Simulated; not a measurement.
# Au4Eu2Si4, PBE: a self-consistent calculation at fixed positions

Program: an electronic-structure code (development build), plane waves with its own PAW datasets. The cell matches entry 1510396 of the Crystallography Open Database, at 0.971 times its volume per atom.

## Input

Lengths are in Å, energies in eV and positions fractional. Keys for the starting density, mixing and convergence are left out.

```yaml
crystal:
  lattice:
    - [-4.3095285, 4.3095285, 10.01133573]
    - [2.15476425, -2.15476425, 5.00566787]
    - [2.15476425, 2.15476425, -5.00566787]
  symmetry: { detect: false, time_reversal: true }
  atoms:
    - { symbol: Au, position: [0.375, 0.25, 0.5] }
    - { symbol: Au, position: [0.875, 0.25, 0.5] }
    - { symbol: Au, position: [0.125, 0.75, 0.5] }
    - { symbol: Au, position: [0.625, 0.75, 0.5] }
    - { symbol: Eu, position: [0.0, 0.0, 0.0], spin: 7.0 }
    - { symbol: Eu, position: [0.5, 0.0, 0.0], spin: 7.0 }
    - { symbol: Si, position: [0.195, 0.39, 0.0] }
    - { symbol: Si, position: [0.695, 0.39, 0.0] }
    - { symbol: Si, position: [0.305, 0.61, 0.0] }
    - { symbol: Si, position: [0.805, 0.61, 0.0] }
kpoints:
  mp_grid: { grid: [3, 5, 6], shift: [0.5, 0.5, 0.5] }
magnetization:
  spin_polarized: true
scf:
  occupations: { method: fermi_dirac }
  lower_state_search: standard
hamiltonian:
  pseudopotentials: { kind: paw }
  xc: pbe
basis:
  ecutwfc: 420
```

## Result

- Free energy: -72679.0572 eV per cell, -7267.9057 eV per atom (its zero depends on the PAW datasets)
- Energy extrapolated to zero smearing: -72678.9450 eV per cell
- Valence electrons: 126
- k-points at the start of the run: 45
- Spin: collinear
- Total spin moment of the cell: about 0.0 μB

Electrons near each atom are the smooth valence density's integral over a sphere (radii in Å: Au 1.40, Eu 1.40, Si 1.40). The spheres may overlap, only waves up to 11 Å⁻¹ are summed, and the values aren't ionic charges. The spin moments are the program's own, from other spheres that don't overlap.

| Atom | Electrons | Spin moment, μB |
|---|---|---|
| Au 1 | 18.02 | 0.00 |
| Au 2 | 18.02 | 0.00 |
| Au 3 | 18.02 | 0.00 |
| Au 4 | 18.02 | 0.00 |
| Eu 5 | 14.81 | 6.66 |
| Eu 6 | 14.81 | -6.66 |
| Si 7 | 3.65 | 0.00 |
| Si 8 | 3.65 | 0.00 |
| Si 9 | 3.65 | 0.00 |
| Si 10 | 3.65 | 0.00 |

Long-wave Fourier components of the smooth valence density, as its integral over the cell times exp(-iG·r), in electrons:

| h k l | d, Å | Re | Im |
|---|---|---|---|
| 2 1 -1 | 5.006 | -34.2 | 0.00 |
| 0 1 -1 | 3.958 | 17.8 | 0.00 |
| 0 1 0 | 3.958 | 17.8 | 0.00 |
| 2 0 -1 | 3.958 | 17.8 | 0.00 |
| 2 0 0 | 3.958 | 17.8 | 0.00 |
| 0 0 1 | 3.047 | -23.4 | 0.00 |
| 2 -1 0 | 3.047 | -23.4 | 0.00 |
| 2 2 -2 | 2.639 | 18.2 | 0.00 |
| 4 1 -2 | 2.639 | 18.2 | 0.00 |
| 2 2 -1 | 2.639 | 18.2 | 0.00 |
| 4 1 -1 | 2.639 | 18.2 | 0.00 |
| 0 2 -1 | 2.603 | 58.0 | 0.00 |
| 2 1 -2 | 2.603 | 58.0 | 0.00 |
| 4 0 -1 | 2.603 | 58.0 | 0.00 |

This state isn't known to be the ground state.
